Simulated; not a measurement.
# CaMgC2O6, r2SCAN: a self-consistent calculation at fixed positions

Program: an electronic-structure code (development build), plane waves with its own PAW datasets. The cell is a known structure type with other elements put in, at an estimated volume, with no exact symmetry. It was generated, and needn't be a real material.

## Input

Lengths are in Å, energies in eV and positions fractional. Keys for the starting density, mixing and convergence are left out.

```yaml
crystal:
  lattice:
    - [2.39470597, 4.17335052, -0.00335073]
    - [-2.40399099, 4.1787107, 0.00027321]
    - [-0.00095226, -2.78600049, 5.39381461]
  atoms:
    - { symbol: Ca, position: [0.960591, 0.00129, 0.986763] }
    - { symbol: Mg, position: [0.455045, 0.509114, 0.482491] }
    - { symbol: C, position: [0.236517, 0.238821, 0.738737] }
    - { symbol: C, position: [0.770338, 0.739594, 0.277674] }
    - { symbol: O, position: [0.506207, 0.950112, 0.742717] }
    - { symbol: O, position: [0.284573, 0.492265, 0.719992] }
    - { symbol: O, position: [0.948782, 0.261947, 0.738392] }
    - { symbol: O, position: [0.505086, 0.057064, 0.249845] }
    - { symbol: O, position: [0.711803, 0.506252, 0.273582] }
    - { symbol: O, position: [0.037732, 0.733869, 0.29492] }
kpoints:
  mp_grid: { grid: [5, 5, 4], shift: [0.5, 0.0, 0.0] }
magnetization:
  spin_polarized: false
scf:
  occupations: { method: fermi_dirac }
  lower_state_search: "off"
hamiltonian:
  pseudopotentials: { kind: paw }
  xc: r2scan
basis:
  ecutwfc: 500
```

## Result

- Free energy: -7668.9897 eV per cell, -766.8990 eV per atom (its zero depends on the PAW datasets)
- Energy extrapolated to zero smearing: -7668.9897 eV per cell
- Valence electrons: 64
- k-points at the start of the run: 51
- Spin: not polarised

Electrons near each atom are the smooth valence density's integral over a sphere (radii in Å: Ca 1.40, Mg 1.40, C 1.06, O 0.95). The spheres may overlap, only waves up to 11 Å⁻¹ are summed, and the values aren't ionic charges.

| Atom | Electrons |
|---|---|
| Ca 1 | 8.53 |
| Mg 2 | 9.87 |
| C 3 | 5.16 |
| C 4 | 5.70 |
| O 5 | 5.95 |
| O 6 | 5.86 |
| O 7 | 5.91 |
| O 8 | 5.84 |
| O 9 | 6.01 |
| O 10 | 6.12 |

Long-wave Fourier components of the smooth valence density, as the integral over the cell of the density times exp(-iG·r), in electrons:

| h k l | d, Å | Re | Im |
|---|---|---|---|
| 0 0 1 | 5.393 | -5.51 | -0.11 |
| 1 1 -1 | 4.044 | -4.62 | -1.36 |
| 0 1 0 | 4.034 | -2.40 | 0.09 |
| 1 0 0 | 4.024 | -3.22 | 0.20 |
| 1 1 0 | 3.710 | 3.33 | 3.78 |
| 0 1 -1 | 3.701 | 4.19 | -3.68 |
| 1 0 -1 | 3.700 | 1.24 | 2.45 |
| 1 1 -2 | 2.906 | 21.5 | 0.56 |
| 0 1 1 | 2.903 | 23.6 | 0.08 |
| 1 0 1 | 2.896 | 20.2 | 4.71 |
| 0 0 2 | 2.696 | -15.7 | 3.66 |
| 1 1 1 | 2.557 | 1.37 | -1.46 |
| 1 0 -2 | 2.555 | 3.18 | -2.79 |
| 0 1 -2 | 2.554 | 2.55 | 2.08 |

This state isn't known to be the ground state.
